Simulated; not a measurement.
# F6PdNa2, PBE: a self-consistent calculation at fixed positions

Program: an electronic-structure code (development build), plane waves with its own PAW datasets. The cell is a known structure type with other elements put in, at an estimated volume. It was generated, and needn't be a real material.

## Input

Lengths are in Å, energies in eV and positions fractional. Keys for the starting density, mixing and convergence are left out.

```yaml
crystal:
  lattice:
    - [5.346786, 0.0, 0.0]
    - [-2.673393, 4.630455, 0.0]
    - [0.0, 0.0, 4.36478]
  atoms:
    - { symbol: F, position: [0.15, 0.85, 0.24] }
    - { symbol: F, position: [0.15, 0.3, 0.24] }
    - { symbol: F, position: [0.7, 0.85, 0.24] }
    - { symbol: F, position: [0.85, 0.15, 0.76] }
    - { symbol: F, position: [0.3, 0.15, 0.76] }
    - { symbol: F, position: [0.85, 0.7, 0.76] }
    - { symbol: Pd, position: [0.0, 0.0, 0.0] }
    - { symbol: Na, position: [0.6667, 0.3333, 0.7] }
    - { symbol: Na, position: [0.3333, 0.6667, 0.3] }
kpoints:
  mp_grid: { grid: [4, 4, 4], shift: [0.0, 0.0, 0.5] }
magnetization:
  spin_polarized: false
scf:
  occupations: { method: fermi_dirac }
  lower_state_search: "off"
hamiltonian:
  pseudopotentials: { kind: paw }
  xc: pbe
total_charge: 1
basis:
  ecutwfc: 420
```

## Result

- Free energy: -14792.2615 eV per cell, -1643.5846 eV per atom (its zero depends on the PAW datasets)
- Energy extrapolated to zero smearing: -14792.1633 eV per cell
- Valence electrons: 77
- k-points at the start of the run: 20
- Spin: not polarised

Electrons near each atom are the smooth valence density's integral over a sphere (radii in Å: F 0.96, Pd 1.40, Na 1.40). The spheres may overlap, only waves up to 11 Å⁻¹ are summed, and the values aren't ionic charges.

| Atom | Electrons |
|---|---|
| F 1 | 6.85 |
| F 2 | 6.85 |
| F 3 | 6.85 |
| F 4 | 6.85 |
| F 5 | 6.85 |
| F 6 | 6.85 |
| Pd 7 | 20.48 |
| Na 8 | 10.61 |
| Na 9 | 10.61 |

Long-wave Fourier components of the smooth valence density, as its integral over the cell times exp(-iG·r), in electrons:

| h k l | d, Å | Re | Im |
|---|---|---|---|
| 0 1 0 | 4.630 | 17.6 | 0.00 |
| 1 0 0 | 4.630 | 17.6 | 0.00 |
| 1 -1 0 | 4.630 | 17.6 | 0.00 |
| 0 0 1 | 4.365 | 11.6 | 0.00 |
| 0 1 1 | 3.176 | 33.1 | 0.00 |
| 0 1 -1 | 3.176 | -4.42 | 0.00 |
| 1 0 1 | 3.176 | -4.42 | 0.00 |
| 1 0 -1 | 3.176 | 33.1 | 0.00 |
| 1 -1 1 | 3.176 | 33.1 | 0.00 |
| 1 -1 -1 | 3.176 | -4.42 | 0.00 |
| 1 1 0 | 2.673 | 13.6 | 0.00 |
| 1 -2 0 | 2.673 | 13.6 | 0.00 |
| 2 -1 0 | 2.673 | 13.6 | 0.00 |
| 0 2 0 | 2.315 | -10.2 | 0.00 |

This state isn't known to be the ground state.
